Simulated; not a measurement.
# Bi4La4, PBE: a self-consistent calculation at fixed positions

Program: an electronic-structure code (development build), plane waves with its own PAW datasets. The cell is a crystal's, with a point defect. It was generated, and needn't be a real material.

## Input

Lengths are in Å, energies in eV and positions fractional. Keys for the starting density, mixing and convergence are left out.

```yaml
crystal:
  lattice:
    - [-3.332285, -0.066561, 3.460811]
    - [3.19437, -6.791526, 3.456017]
    - [3.272718, 6.736752, 3.268122]
  atoms:
    - { symbol: Bi, position: [0.984755, 0.994524, 0.986115] }
    - { symbol: La, position: [0.979828, 0.489338, 0.501815] }
    - { symbol: La, position: [0.465162, 0.004104, 0.488826] }
    - { symbol: La, position: [0.490571, 0.500133, 0.008162] }
    - { symbol: La, position: [0.00996, 0.246704, 0.772769] }
    - { symbol: Bi, position: [0.993432, 0.746336, 0.251856] }
    - { symbol: Bi, position: [0.518396, 0.253562, 0.249512] }
    - { symbol: Bi, position: [0.487596, 0.764094, 0.752628] }
kpoints:
  mp_grid: { grid: [4, 3, 3], shift: [0.0, 0.5, 0.0] }
magnetization:
  spin_polarized: false
scf:
  occupations: { method: gaussian, width: 0.225 }
  lower_state_search: "off"
hamiltonian:
  pseudopotentials: { kind: paw }
  xc: pbe
basis:
  ecutwfc: 420
```

## Result

- Free energy: -74588.2951 eV per cell, -9323.5369 eV per atom (its zero depends on the PAW datasets)
- Energy extrapolated to zero smearing: -74588.1704 eV per cell
- Valence electrons: 104
- k-points at the start of the run: 19
- Spin: not polarised

Electrons near each atom are the smooth valence density's integral over a sphere (radii in Å: Bi 1.40, La 1.40). The spheres may overlap, only waves up to 11 Å⁻¹ are summed, and the values aren't ionic charges.

| Atom | Electrons |
|---|---|
| Bi 1 | 12.74 |
| La 2 | 8.18 |
| La 3 | 8.22 |
| La 4 | 8.24 |
| La 5 | 8.36 |
| Bi 6 | 12.94 |
| Bi 7 | 12.94 |
| Bi 8 | 12.89 |

Long-wave Fourier components of the smooth valence density, as its integral over the cell times exp(-iG·r), in electrons:

| h k l | d, Å | Re | Im |
|---|---|---|---|
| 0 1 0 | 7.714 | 5.01 | 3.81 |
| 0 0 1 | 7.637 | 5.61 | -4.23 |
| 0 1 -1 | 6.762 | 8.64 | -2.75 |
| 1 0 0 | 4.799 | 0.04 | 0.48 |
| 0 1 1 | 4.661 | -0.10 | 2.50 |
| 1 1 0 | 4.164 | 4.84 | 3.63 |
| 1 0 1 | 4.093 | 7.29 | -1.69 |
| 0 2 -1 | 4.076 | 5.06 | -4.60 |
| 0 1 -2 | 4.041 | 2.55 | -8.12 |
| 1 0 -1 | 4.035 | 2.06 | 3.92 |
| 1 -1 0 | 3.991 | 2.54 | -5.33 |
| 1 1 -1 | 3.966 | -8.88 | 3.01 |
| 1 -1 1 | 3.864 | -8.86 | 4.21 |
| 0 2 0 | 3.857 | -8.71 | 2.61 |

This state isn't known to be the ground state.
